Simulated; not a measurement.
# Cs2HgCl6Na, a composed functional: a self-consistent calculation at fixed positions

Program: an electronic-structure code (development build), plane waves with its own PAW datasets. The cell is a known structure type with other elements put in, at an estimated volume. It was generated, and needn't be a real material.

## Input

Lengths are in Å, energies in eV and positions fractional. Keys for the starting density, mixing and convergence are left out.

```yaml
crystal:
  lattice:
    - [0.0, 5.388214, 5.388214]
    - [5.388214, 0.0, 5.388214]
    - [5.388214, 5.388214, 0.0]
  atoms:
    - { symbol: Cs, position: [0.25, 0.25, 0.25] }
    - { symbol: Cs, position: [0.75, 0.75, 0.75] }
    - { symbol: Hg, position: [0.0, 0.0, 0.0] }
    - { symbol: Cl, position: [0.7561, 0.2439, 0.2439] }
    - { symbol: Cl, position: [0.2439, 0.7561, 0.2439] }
    - { symbol: Cl, position: [0.2439, 0.7561, 0.7561] }
    - { symbol: Cl, position: [0.7561, 0.2439, 0.7561] }
    - { symbol: Cl, position: [0.2439, 0.2439, 0.7561] }
    - { symbol: Cl, position: [0.7561, 0.7561, 0.2439] }
    - { symbol: Na, position: [0.5, 0.5, 0.5] }
kpoints:
  mp_grid: { grid: [3, 3, 3], shift: [0.0, 0.0, 0.0] }
magnetization:
  spin_polarized: false
scf:
  occupations: { method: cold, width: 0.2261 }
  lower_state_search: "off"
hamiltonian:
  pseudopotentials: { kind: paw }
  xc: { exchange: { rpbe: 0.55, rpw86: 0.45 }, correlation: pbesol }
basis:
  ecutwfc: 420
```

## Result

- Free energy: -33352.4038 eV per cell, -3335.2404 eV per atom (its zero depends on the PAW datasets)
- Energy extrapolated to zero smearing: -33352.4263 eV per cell
- Valence electrons: 89
- k-points at the start of the run: 4
- Spin: not polarised

Electrons near each atom are the smooth valence density's integral over a sphere (radii in Å: Cs 1.40, Hg 1.40, Cl 1.28, Na 1.40). The spheres may overlap, only waves up to 11 Å⁻¹ are summed, and the values aren't ionic charges.

| Atom | Electrons |
|---|---|
| Cs 1 | 6.67 |
| Cs 2 | 6.67 |
| Hg 3 | 18.40 |
| Cl 4 | 6.17 |
| Cl 5 | 6.17 |
| Cl 6 | 6.17 |
| Cl 7 | 6.17 |
| Cl 8 | 6.17 |
| Cl 9 | 6.17 |
| Na 10 | 8.27 |

Long-wave Fourier components of the smooth valence density, as its integral over the cell times exp(-iG·r), in electrons:

| h k l | d, Å | Re | Im |
|---|---|---|---|
| 0 1 0 | 6.222 | 10.8 | 0.00 |
| 1 0 0 | 6.222 | 10.8 | 0.00 |
| 0 0 1 | 6.222 | 10.8 | 0.00 |
| 1 1 1 | 6.222 | 10.8 | 0.00 |
| 0 1 1 | 5.388 | 23.9 | 0.00 |
| 1 0 1 | 5.388 | 23.9 | 0.00 |
| 1 1 0 | 5.388 | 23.9 | 0.00 |
| 1 -1 0 | 3.810 | 21.3 | 0.00 |
| 0 1 -1 | 3.810 | 21.3 | 0.00 |
| 1 0 -1 | 3.810 | 21.3 | 0.00 |
| 1 1 2 | 3.810 | 21.3 | 0.00 |
| 1 2 1 | 3.810 | 21.3 | 0.00 |
| 2 1 1 | 3.810 | 21.3 | 0.00 |
| 0 2 1 | 3.249 | 6.06 | 0.00 |

This state isn't known to be the ground state.
